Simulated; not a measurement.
# Yb2Sn6, PBE: a self-consistent calculation at fixed positions

Program: an electronic-structure code (development build), plane waves with its own PAW datasets. The cell matches entry 1541117 of the Crystallography Open Database, at 1.022 times its volume per atom.

## Input

Lengths are in Å, energies in eV and positions fractional. Keys for the starting density, mixing and convergence are left out.

```yaml
crystal:
  lattice:
    - [4.89699337, 0.0, 0.0]
    - [0.0, 9.79398673, 0.0]
    - [0.0, 0.0, 4.89699337]
  atoms:
    - { symbol: Yb, position: [0.0, 0.0, 0.0] }
    - { symbol: Yb, position: [0.0, 0.5, 0.0] }
    - { symbol: Sn, position: [0.0, 0.25, 0.5] }
    - { symbol: Sn, position: [0.0, 0.75, 0.5] }
    - { symbol: Sn, position: [0.5, 0.0, 0.5] }
    - { symbol: Sn, position: [0.5, 0.5, 0.5] }
    - { symbol: Sn, position: [0.5, 0.25, 0.0] }
    - { symbol: Sn, position: [0.5, 0.75, 0.0] }
kpoints:
  mp_grid: { grid: [4, 2, 4], shift: [0.0, 0.0, 0.0] }
magnetization:
  spin_polarized: true
scf:
  occupations: { method: fermi_dirac, width: 0.0244 }
hamiltonian:
  pseudopotentials: { kind: paw }
  xc: pbe
basis:
  ecutwfc: 420
```

## Result

- Free energy: -63738.1638 eV per cell, -7967.2705 eV per atom (its zero depends on the PAW datasets)
- Energy extrapolated to zero smearing: -63738.1532 eV per cell
- Valence electrons: 132
- k-points at the start of the run: 12
- Spin: collinear, with every site's spin moment under 0.01 μB

Electrons near each atom are the smooth valence density's integral over a sphere (radii in Å: Yb 1.40, Sn 1.40). The spheres may overlap, only waves up to 11 Å⁻¹ are summed, and the values aren't ionic charges.

| Atom | Electrons |
|---|---|
| Yb 1 | 21.96 |
| Yb 2 | 21.96 |
| Sn 3 | 12.11 |
| Sn 4 | 12.11 |
| Sn 5 | 12.11 |
| Sn 6 | 12.11 |
| Sn 7 | 12.11 |
| Sn 8 | 12.11 |

Long-wave Fourier components of the smooth valence density, as its integral over the cell times exp(-iG·r), in electrons:

| h k l | d, Å | Re | Im |
|---|---|---|---|
| 0 0 1 | 4.897 | 18.4 | 0.00 |
| 1 0 0 | 4.897 | 18.4 | 0.00 |
| 0 2 0 | 4.897 | 18.4 | 0.00 |
| 1 0 1 | 3.463 | 17.1 | 0.00 |
| 1 0 -1 | 3.463 | 17.1 | 0.00 |
| 0 2 1 | 3.463 | 17.1 | 0.00 |
| 0 2 -1 | 3.463 | 17.1 | 0.00 |
| 1 2 0 | 3.463 | 17.1 | 0.00 |
| 1 -2 0 | 3.463 | 17.1 | 0.00 |
| 1 2 1 | 2.827 | 77.7 | 0.00 |
| 1 2 -1 | 2.827 | 77.7 | 0.00 |
| 1 -2 1 | 2.827 | 77.7 | 0.00 |
| 1 -2 -1 | 2.827 | 77.7 | 0.00 |
| 0 0 2 | 2.449 | 68.6 | 0.00 |

This state isn't known to be the ground state.
